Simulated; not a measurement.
# Se8Be4Ga4, r2SCAN: a self-consistent calculation at fixed positions

Program: an electronic-structure code (development build), plane waves with its own PAW datasets. The cell is a known structure type with other elements put in, then strained and with its atoms displaced. It was generated, and needn't be a real material.

## Input

Lengths are in Å, energies in eV and positions fractional. Keys for the starting density, mixing and convergence are left out.

```yaml
crystal:
  lattice:
    - [6.129362, -0.002542, 0.050622]
    - [-0.002935, 7.076851, -0.033523]
    - [0.04754, -0.027264, 5.729526]
  atoms:
    - { symbol: Se, position: [0.090541, 0.123239, 0.388606] }
    - { symbol: Se, position: [0.911545, 0.874269, 0.881705] }
    - { symbol: Se, position: [0.415861, 0.62433, 0.871027] }
    - { symbol: Se, position: [0.580624, 0.378543, 0.373271] }
    - { symbol: Be, position: [0.079667, 0.625014, 0.00209] }
    - { symbol: Be, position: [0.910241, 0.382726, 0.506489] }
    - { symbol: Be, position: [0.413996, 0.121219, 0.499468] }
    - { symbol: Be, position: [0.58455, 0.879981, 0.993113] }
    - { symbol: Se, position: [0.080398, 0.627974, 0.377545] }
    - { symbol: Se, position: [0.913768, 0.373111, 0.877104] }
    - { symbol: Se, position: [0.418005, 0.124796, 0.870854] }
    - { symbol: Se, position: [0.578428, 0.881213, 0.379025] }
    - { symbol: Ga, position: [0.085091, 0.124547, 0.005206] }
    - { symbol: Ga, position: [0.920072, 0.874986, 0.508077] }
    - { symbol: Ga, position: [0.418517, 0.618217, 0.494984] }
    - { symbol: Ga, position: [0.582526, 0.382156, 0.003908] }
kpoints:
  mp_grid: { grid: [3, 3, 3], shift: [0.5, 0.5, 0.0] }
magnetization:
  spin_polarized: false
scf:
  occupations: { method: methfessel_paxton, width: 0.0119 }
  lower_state_search: "off"
hamiltonian:
  pseudopotentials: { kind: paw }
  xc: r2scan
basis:
  ecutwfc: 500
```

## Result

- Free energy: -59354.7178 eV per cell, -3709.6699 eV per atom (its zero depends on the PAW datasets)
- Energy extrapolated to zero smearing: -59354.7178 eV per cell
- Valence electrons: 188
- k-points at the start of the run: 14
- Spin: not polarised

Electrons near each atom are the smooth valence density's integral over a sphere (radii in Å: Se 1.40, Be 1.31, Ga 1.40). The spheres may overlap, only waves up to 11 Å⁻¹ are summed, and the values aren't ionic charges.

| Atom | Electrons |
|---|---|
| Se 1 | 15.67 |
| Se 2 | 15.72 |
| Se 3 | 15.69 |
| Se 4 | 15.81 |
| Be 5 | 2.39 |
| Be 6 | 2.39 |
| Be 7 | 2.61 |
| Be 8 | 2.44 |
| Se 9 | 15.69 |
| Se 10 | 15.69 |
| Se 11 | 15.64 |
| Se 12 | 15.59 |
| Ga 13 | 13.13 |
| Ga 14 | 13.25 |
| Ga 15 | 13.31 |
| Ga 16 | 13.29 |

Long-wave Fourier components of the smooth valence density, as its integral over the cell times exp(-iG·r), in electrons:

| h k l | d, Å | Re | Im |
|---|---|---|---|
| 0 1 0 | 7.077 | -0.15 | 0.13 |
| 1 0 0 | 6.129 | -0.98 | -0.46 |
| 0 0 1 | 5.729 | -1.09 | 0.79 |
| 1 -1 0 | 4.634 | 24.6 | -1.56 |
| 1 1 0 | 4.631 | 23.5 | -0.05 |
| 0 1 -1 | 4.473 | -0.77 | -27.2 |
| 0 1 1 | 4.432 | -0.73 | -25.4 |
| 1 0 1 | 4.220 | -0.40 | 2.51 |
| 1 0 -1 | 4.151 | 0.78 | 1.25 |
| 1 -1 1 | 3.636 | -1.40 | -11.6 |
| 1 1 1 | 3.613 | 0.23 | -12.9 |
| 1 1 -1 | 3.591 | 0.27 | -11.9 |
| 1 -1 -1 | 3.571 | 1.12 | -12.0 |
| 0 2 0 | 3.538 | 2.99 | -0.06 |

This state isn't known to be the ground state.
